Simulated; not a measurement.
# Nb2C2, r2SCAN: a self-consistent calculation at fixed positions

Program: an electronic-structure code (development build), plane waves with its own PAW datasets. The cell is strained, with displaced atoms. It was generated, and needn't be a real material.

## Input

Lengths are in Å, energies in eV and positions fractional. Keys for the starting density, mixing and convergence are left out.

```yaml
crystal:
  lattice:
    - [-2.200484, 4.35891, 2.212187]
    - [2.161527, -0.009523, 2.192276]
    - [2.177327, 2.180537, -0.025323]
  atoms:
    - { symbol: Nb, position: [0.98782, 0.016336, 0.93877] }
    - { symbol: Nb, position: [0.503981, 0.513953, 0.946839] }
    - { symbol: C, position: [0.243583, 0.803704, 0.402462] }
    - { symbol: C, position: [0.755869, 0.289658, 0.443517] }
kpoints:
  mp_grid: { grid: [4, 7, 7], shift: [0.5, 0.5, 0.5] }
magnetization:
  spin_polarized: false
scf:
  occupations: { method: fermi_dirac, width: 0.1123 }
  lower_state_search: "off"
hamiltonian:
  pseudopotentials: { kind: paw }
  xc: r2scan
basis:
  ecutwfc: 500
```

## Result

- Free energy: -9632.7214 eV per cell, -2408.1804 eV per atom (its zero depends on the PAW datasets)
- Energy extrapolated to zero smearing: -9632.6964 eV per cell
- Valence electrons: 34
- k-points at the start of the run: 98
- Spin: not polarised

Electrons near each atom are the smooth valence density's integral over a sphere (radii in Å: Nb 1.40, C 1.06). The spheres may overlap, only waves up to 11 Å⁻¹ are summed, and the values aren't ionic charges.

| Atom | Electrons |
|---|---|
| Nb 1 | 11.98 |
| Nb 2 | 11.87 |
| C 3 | 4.11 |
| C 4 | 4.22 |

Long-wave Fourier components of the smooth valence density, as the integral over the cell of the density times exp(-iG·r), in electrons:

| h k l | d, Å | Re | Im |
|---|---|---|---|
| 1 0 0 | 5.076 | 0.23 | 1.03 |
| 0 1 0 | 2.652 | 0.18 | -0.15 |
| 1 0 1 | 2.642 | -0.98 | 0.50 |
| 0 1 1 | 2.617 | 0.30 | 0.27 |
| 0 0 1 | 2.547 | 6.84 | 2.02 |
| 2 0 0 | 2.538 | 6.96 | 0.56 |
| 1 -1 0 | 2.523 | 7.05 | 0.15 |
| 1 1 1 | 2.508 | 6.53 | 2.36 |
| 1 1 0 | 2.210 | 11.9 | -1.53 |
| 2 0 1 | 2.182 | 10.5 | 4.84 |
| 1 -1 -1 | 2.179 | 11.4 | -2.61 |
| 1 0 -1 | 2.030 | 0.29 | 0.06 |
| 2 1 1 | 2.002 | -0.69 | 0.76 |
| 2 -1 0 | 2.001 | -0.42 | 0.70 |

This state isn't known to be the ground state.
